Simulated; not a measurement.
# La2Ru4Hg4F4, r2SCAN: a self-consistent calculation at fixed positions

Program: an electronic-structure code (development build), plane waves with its own PAW datasets. The cell is a stack of two films. It was generated, and needn't be a real material.

## Input

Lengths are in Å, energies in eV and positions fractional. Keys for the starting density, mixing and convergence are left out.

```yaml
crystal:
  lattice:
    - [5.46053, -0.06509, 0.016101]
    - [-2.792551, 5.056905, -0.081009]
    - [0.030933, -0.146474, 9.926205]
  atoms:
    - { symbol: La, position: [0.212594, 0.060085, 0.210417] }
    - { symbol: La, position: [0.835837, 0.329196, 0.346522] }
    - { symbol: Ru, position: [0.158595, 0.550486, 0.07594] }
    - { symbol: Ru, position: [0.658296, 0.508426, 0.059605] }
    - { symbol: Ru, position: [0.545592, 0.721531, 0.281152] }
    - { symbol: Ru, position: [0.743274, 0.050102, 0.097319] }
    - { symbol: Hg, position: [0.267528, 0.672181, 0.576833] }
    - { symbol: Hg, position: [0.787768, 0.731765, 0.816238] }
    - { symbol: Hg, position: [0.549345, 0.199957, 0.600926] }
    - { symbol: Hg, position: [0.021011, 0.179504, 0.838305] }
    - { symbol: F, position: [0.083164, 0.314233, 0.56536] }
    - { symbol: F, position: [0.572558, 0.284505, 0.82482] }
    - { symbol: F, position: [0.744718, 0.573131, 0.563712] }
    - { symbol: F, position: [0.240719, 0.632886, 0.848688] }
kpoints:
  mp_grid: { grid: [4, 4, 2], shift: [0.5, 0.5, 0.5] }
magnetization:
  spin_polarized: false
scf:
  occupations: { method: gaussian, width: 0.2316 }
  lower_state_search: "off"
hamiltonian:
  pseudopotentials: { kind: paw }
  xc: r2scan
basis:
  ecutwfc: 500
```

## Result

- Free energy: -94634.0273 eV per cell, -6759.5734 eV per atom (its zero depends on the PAW datasets)
- Energy extrapolated to zero smearing: -94633.8565 eV per cell
- Valence electrons: 194
- k-points at the start of the run: 16
- Spin: not polarised

Electrons near each atom are the smooth valence density's integral over a sphere (radii in Å: La 1.40, Ru 1.40, Hg 1.40, F 0.96). The spheres may overlap, only waves up to 11 Å⁻¹ are summed, and the values aren't ionic charges.

| Atom | Electrons |
|---|---|
| La 1 | 8.36 |
| La 2 | 8.36 |
| Ru 3 | 14.98 |
| Ru 4 | 15.00 |
| Ru 5 | 15.06 |
| Ru 6 | 15.19 |
| Hg 7 | 19.01 |
| Hg 8 | 18.84 |
| Hg 9 | 18.86 |
| Hg 10 | 18.81 |
| F 11 | 6.87 |
| F 12 | 6.69 |
| F 13 | 6.78 |
| F 14 | 6.67 |

Long-wave Fourier components of the smooth valence density, as its integral over the cell times exp(-iG·r), in electrons:

| h k l | d, Å | Re | Im |
|---|---|---|---|
| 0 0 1 | 9.923 | 14.2 | 16.8 |
| 0 1 0 | 5.022 | -23.3 | 0.56 |
| 0 0 2 | 4.962 | -0.86 | -24.2 |
| 1 -1 0 | 4.846 | -5.76 | 18.6 |
| 1 0 0 | 4.748 | -5.15 | 17.9 |
| 0 1 -1 | 4.534 | -6.69 | 4.25 |
| 0 1 1 | 4.429 | 8.79 | 0.46 |
| 1 -1 1 | 4.387 | 32.6 | 15.7 |
| 1 -1 -1 | 4.322 | 8.92 | 3.57 |
| 1 0 -1 | 4.298 | 14.5 | 3.46 |
| 1 0 1 | 4.268 | 18.0 | 26.4 |
| 0 1 -2 | 3.582 | -15.5 | -13.2 |
| 1 -1 2 | 3.500 | -29.6 | 24.7 |
| 0 1 2 | 3.479 | -23.0 | 0.88 |

This state isn't known to be the ground state.
